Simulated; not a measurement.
# Ni3I3Ga9, a composed functional: a self-consistent calculation at fixed positions

Program: an electronic-structure code (development build), plane waves with its own PAW datasets. The cell is a known structure type with other elements put in, at an estimated volume. It was generated, and needn't be a real material.

## Input

Lengths are in Å, energies in eV and positions fractional. Keys for the starting density, mixing and convergence are left out.

```yaml
crystal:
  lattice:
    - [6.71334, 0.0, 0.0]
    - [0.0, 6.71334, 0.0]
    - [0.0, 0.0, 6.71334]
  atoms:
    - { symbol: Ni, position: [0.0, 0.5, 0.5] }
    - { symbol: Ni, position: [0.5, 0.0, 0.5] }
    - { symbol: Ni, position: [0.5, 0.5, 0.0] }
    - { symbol: I, position: [0.5, 0.0, 0.0] }
    - { symbol: I, position: [0.0, 0.5, 0.0] }
    - { symbol: I, position: [0.0, 0.0, 0.5] }
    - { symbol: Ga, position: [0.0, 0.0, 0.0] }
    - { symbol: Ga, position: [0.29015, 0.29015, 0.29015] }
    - { symbol: Ga, position: [0.70985, 0.29015, 0.29015] }
    - { symbol: Ga, position: [0.70985, 0.70985, 0.29015] }
    - { symbol: Ga, position: [0.29015, 0.70985, 0.29015] }
    - { symbol: Ga, position: [0.29015, 0.70985, 0.70985] }
    - { symbol: Ga, position: [0.70985, 0.70985, 0.70985] }
    - { symbol: Ga, position: [0.70985, 0.29015, 0.70985] }
    - { symbol: Ga, position: [0.29015, 0.29015, 0.70985] }
kpoints:
  mp_grid: { grid: [3, 3, 3], shift: [0.5, 0.5, 0.5] }
magnetization:
  spin_polarized: false
scf:
  occupations: { method: fermi_dirac }
  lower_state_search: "off"
hamiltonian:
  pseudopotentials: { kind: paw }
  xc: { exchange: { b88: 0.21, pbe: 0.79 }, correlation: pbe }
basis:
  ecutwfc: 420
```

## Result

- Free energy: -74138.3371 eV per cell, -4942.5558 eV per atom (its zero depends on the PAW datasets)
- Energy extrapolated to zero smearing: -74138.2162 eV per cell
- Valence electrons: 222
- k-points at the start of the run: 4
- Spin: not polarised

Electrons near each atom are the smooth valence density's integral over a sphere (radii in Å: Ni 1.38, I 1.40, Ga 1.40). The spheres may overlap, only waves up to 11 Å⁻¹ are summed, and the values aren't ionic charges.

| Atom | Electrons |
|---|---|
| Ni 1 | 17.30 |
| Ni 2 | 17.30 |
| Ni 3 | 17.30 |
| I 4 | 15.07 |
| I 5 | 15.07 |
| I 6 | 15.07 |
| Ga 7 | 11.66 |
| Ga 8 | 11.85 |
| Ga 9 | 11.85 |
| Ga 10 | 11.85 |
| Ga 11 | 11.85 |
| Ga 12 | 11.85 |
| Ga 13 | 11.85 |
| Ga 14 | 11.85 |
| Ga 15 | 11.85 |

Long-wave Fourier components of the smooth valence density, as its integral over the cell times exp(-iG·r), in electrons:

| h k l | d, Å | Re | Im |
|---|---|---|---|
| 0 0 1 | 6.713 | -13.8 | 0.00 |
| 0 1 0 | 6.713 | -13.8 | 0.00 |
| 1 0 0 | 6.713 | -13.8 | 0.00 |
| 0 1 1 | 4.747 | -13.0 | 0.00 |
| 0 1 -1 | 4.747 | -13.0 | 0.00 |
| 1 0 1 | 4.747 | -13.0 | 0.00 |
| 1 0 -1 | 4.747 | -13.0 | 0.00 |
| 1 1 0 | 4.747 | -13.0 | 0.00 |
| 1 -1 0 | 4.747 | -13.0 | 0.00 |
| 1 1 1 | 3.876 | 17.9 | 0.00 |
| 1 1 -1 | 3.876 | 17.9 | 0.00 |
| 1 -1 1 | 3.876 | 17.9 | 0.00 |
| 1 -1 -1 | 3.876 | 17.9 | 0.00 |
| 0 0 2 | 3.357 | 18.5 | 0.00 |

This state isn't known to be the ground state.
